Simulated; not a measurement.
# TiSe, r2SCAN +U: a self-consistent calculation at fixed positions

Program: an electronic-structure code (development build), plane waves with its own PAW datasets. The cell is a known structure type with other elements put in, at an estimated volume. It was generated, and needn't be a real material.

## Input

Lengths are in Å, energies in eV and positions fractional. Keys for the starting density, mixing and convergence are left out.

```yaml
crystal:
  lattice:
    - [0.0, 3.05681557, 3.05681557]
    - [3.05681557, 0.0, 3.05681557]
    - [3.05681557, 3.05681557, 0.0]
  atoms:
    - { symbol: Ti, position: [0.0, 0.0, 0.0], spin: 2.0 }
    - { symbol: Se, position: [0.25, 0.25, 0.25] }
kpoints:
  mp_grid: { grid: [5, 5, 5], shift: [0.0, 0.0, 0.0] }
magnetization:
  spin_polarized: true
scf:
  occupations: { method: fermi_dirac, width: 0.0158 }
hamiltonian:
  pseudopotentials: { kind: paw }
  xc: r2scan
  hubbard:
    projectors: all-electron-ortho-atomic
    sites: [{ species: Ti, l: d, u_eff: 2.44 }]
basis:
  ecutwfc: 500
```

## Result

- Free energy: -7983.2802 eV per cell, -3991.6401 eV per atom (its zero depends on the PAW datasets)
- Energy extrapolated to zero smearing: -7983.2802 eV per cell
- Valence electrons: 28
- k-points at the start of the run: 10
- Spin: collinear
- Total spin moment of the cell: about 2.0 μB

Electrons near each atom are the smooth valence density's integral over a sphere (radii in Å: Ti 1.40, Se 1.40). The spheres may overlap, only waves up to 11 Å⁻¹ are summed, and the values aren't ionic charges. The spin moments are the program's own, from other spheres that don't overlap.

| Atom | Electrons | Spin moment, μB |
|---|---|---|
| Ti 1 | 10.67 | 1.64 |
| Se 2 | 15.19 | -0.04 |

Eigenvalues of the Hubbard occupation matrices (spin up; spin down):

- Ti 1 3d: 0.11 0.11 0.11 0.98 0.98; 0.03 0.03 0.08 0.08 0.08

Long-wave Fourier components of the smooth valence density, as its integral over the cell times exp(-iG·r), in electrons:

| h k l | d, Å | Re | Im |
|---|---|---|---|
| 0 0 1 | 3.530 | 8.12 | -12.1 |
| 0 1 0 | 3.530 | 8.12 | -12.1 |
| 1 0 0 | 3.530 | 8.12 | -12.1 |
| 1 1 1 | 3.530 | 8.12 | 12.1 |
| 0 1 1 | 3.057 | -3.59 | 0.00 |
| 1 0 1 | 3.057 | -3.59 | 0.00 |
| 1 1 0 | 3.057 | -3.59 | 0.00 |
| 0 1 -1 | 2.162 | 13.8 | 0.00 |
| 1 0 -1 | 2.162 | 13.8 | 0.00 |
| 1 1 2 | 2.162 | 13.8 | 0.00 |
| 1 -1 0 | 2.162 | 13.8 | 0.00 |
| 1 2 1 | 2.162 | 13.8 | 0.00 |
| 2 1 1 | 2.162 | 13.8 | 0.00 |
| 0 1 2 | 1.843 | 4.43 | 7.04 |

This state isn't known to be the ground state.
